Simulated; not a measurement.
# F6BaPb, PBE: a self-consistent calculation at fixed positions

Program: an electronic-structure code (development build), plane waves with its own PAW datasets. The cell is a slab in vacuum. It was generated, and needn't be a real material.

## Input

Lengths are in Å, energies in eV and positions fractional. Keys for the starting density, mixing and convergence are left out.

```yaml
crystal:
  lattice:
    - [5.019732, 0.0, 0.0]
    - [-0.28841, -4.896948, 0.0]
    - [0.0, 0.0, 16.918025]
  atoms:
    - { symbol: F, position: [0.802098, 0.197248, 0.144048] }
    - { symbol: F, position: [0.264969, 0.263915, 0.020796] }
    - { symbol: F, position: [0.205206, 0.796487, 0.141352] }
    - { symbol: F, position: [0.98224, 0.600942, 0.266062] }
    - { symbol: F, position: [0.579152, 0.015874, 0.268233] }
    - { symbol: F, position: [0.684513, 0.685244, 0.100632] }
    - { symbol: Ba, position: [0.390164, 0.398553, 0.194424] }
    - { symbol: Pb, position: [0.960498, 0.955661, 0.059136] }
kpoints:
  mp_grid: { grid: [4, 4, 1], shift: [0.5, 0.5, 0.0] }
magnetization:
  spin_polarized: false
scf:
  occupations: { method: gaussian, width: 0.045 }
  lower_state_search: "off"
hamiltonian:
  pseudopotentials: { kind: paw }
  xc: pbe
basis:
  ecutwfc: 420
```

## Result

- Free energy: -22705.6000 eV per cell, -2838.2000 eV per atom (its zero depends on the PAW datasets)
- Energy extrapolated to zero smearing: -22705.5885 eV per cell
- Valence electrons: 66
- k-points at the start of the run: 8
- Spin: not polarised

Electrons near each atom are the smooth valence density's integral over a sphere (radii in Å: F 0.96, Ba 1.40, Pb 1.40). The spheres may overlap, only waves up to 11 Å⁻¹ are summed, and the values aren't ionic charges.

| Atom | Electrons |
|---|---|
| F 1 | 6.70 |
| F 2 | 6.60 |
| F 3 | 6.72 |
| F 4 | 6.50 |
| F 5 | 6.52 |
| F 6 | 6.70 |
| Ba 7 | 7.38 |
| Pb 8 | 12.19 |

Long-wave Fourier components of the smooth valence density, as the integral over the cell of the density times exp(-iG·r), in electrons:

| h k l | d, Å | Re | Im |
|---|---|---|---|
| 0 0 1 | 16.918 | 35.5 | -43.7 |
| 0 0 2 | 8.459 | -5.00 | -32.5 |
| 0 0 3 | 5.639 | -4.76 | -8.55 |
| 1 0 0 | 5.011 | 6.72 | 1.75 |
| 0 1 0 | 4.897 | 7.07 | 1.88 |
| 1 0 1 | 4.805 | 11.1 | -2.59 |
| 1 0 -1 | 4.805 | 3.63 | 0.14 |
| 0 1 1 | 4.704 | 10.5 | -2.21 |
| 0 1 -1 | 4.704 | 3.59 | 1.27 |
| 1 0 2 | 4.311 | 9.57 | -8.37 |
| 1 0 -2 | 4.311 | 5.07 | 1.00 |
| 0 1 2 | 4.238 | 10.0 | -6.94 |
| 0 1 -2 | 4.238 | 3.86 | 1.46 |
| 0 0 4 | 4.229 | 2.13 | -10.8 |

This state isn't known to be the ground state.
